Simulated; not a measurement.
# Pb9Ce3, a composed functional: a self-consistent calculation at fixed positions

Program: an electronic-structure code (development build), plane waves with its own PAW datasets. The cell is a slab in vacuum. It was generated, and needn't be a real material.

## Input

Lengths are in Å, energies in eV and positions fractional. Keys for the starting density, mixing and convergence are left out.

```yaml
crystal:
  lattice:
    - [6.893524, 0.0, 0.0]
    - [-0.157558, -4.862578, 0.0]
    - [0.0, 0.0, 25.47931996]
  atoms:
    - { symbol: Pb, position: [0.376021, 0.997717, 0.33582385] }
    - { symbol: Pb, position: [0.927001, 0.954419, 0.47732827] }
    - { symbol: Pb, position: [0.417184, 0.90076, 0.58896186] }
    - { symbol: Pb, position: [0.649485, 0.45542, 0.39378584] }
    - { symbol: Pb, position: [0.115248, 0.40122, 0.5364922] }
    - { symbol: Pb, position: [0.640181, 0.38301, 0.66639612] }
    - { symbol: Pb, position: [0.120283, 0.453933, 0.40000695] }
    - { symbol: Pb, position: [0.670715, 0.454901, 0.53089762] }
    - { symbol: Pb, position: [0.179238, 0.41793, 0.65779859] }
    - { symbol: Ce, position: [0.876546, 0.016606, 0.33360388] }
    - { symbol: Ce, position: [0.382542, 0.919306, 0.46217994] }
    - { symbol: Ce, position: [0.92429, 0.849439, 0.59941611] }
kpoints:
  mp_grid: { grid: [3, 4, 1], shift: [0.5, 0.5, 0.0] }
magnetization:
  spin_polarized: false
scf:
  occupations: { method: fermi_dirac }
  lower_state_search: standard
hamiltonian:
  pseudopotentials: { kind: paw }
  xc: { exchange: r2scan, correlation: pbe }
efield:
  axis: 3
  dipole_correction: true
basis:
  ecutwfc: 500
```

## Result

- Free energy: -127038.1759 eV per cell, -10586.5147 eV per atom (its zero depends on the PAW datasets)
- Energy extrapolated to zero smearing: -127037.8446 eV per cell
- Valence electrons: 162
- k-points at the start of the run: 6
- Spin: not polarised

Electrons near each atom are the smooth valence density's integral over a sphere (radii in Å: Pb 1.40, Ce 1.40). The spheres may overlap, only waves up to 11 Å⁻¹ are summed, and the values aren't ionic charges.

| Atom | Electrons |
|---|---|
| Pb 1 | 12.03 |
| Pb 2 | 12.14 |
| Pb 3 | 12.05 |
| Pb 4 | 12.09 |
| Pb 5 | 12.18 |
| Pb 6 | 11.95 |
| Pb 7 | 12.09 |
| Pb 8 | 12.09 |
| Pb 9 | 12.03 |
| Ce 10 | 9.29 |
| Ce 11 | 9.31 |
| Ce 12 | 9.38 |

Long-wave Fourier components of the smooth valence density, as its integral over the cell times exp(-iG·r), in electrons:

| h k l | d, Å | Re | Im |
|---|---|---|---|
| 0 0 1 | 25.479 | -123 | 0.10 |
| 0 0 2 | 12.740 | 40.2 | -1.29 |
| 0 0 3 | 8.493 | 22.3 | 3.32 |
| 1 0 0 | 6.890 | 2.24 | -2.29 |
| 1 0 1 | 6.651 | -4.27 | 0.38 |
| 1 0 -1 | 6.651 | -4.69 | 2.16 |
| 0 0 4 | 6.370 | -29.6 | -5.36 |
| 1 0 2 | 6.060 | 7.43 | 2.32 |
| 1 0 -2 | 6.060 | 9.73 | 0.23 |
| 1 0 3 | 5.351 | -7.98 | -4.90 |
| 1 0 -3 | 5.351 | -11.6 | -3.08 |
| 0 0 5 | 5.096 | 1.54 | 7.42 |
| 0 1 0 | 4.863 | -7.73 | -8.76 |
| 0 1 1 | 4.776 | 9.17 | -14.4 |

This state isn't known to be the ground state.
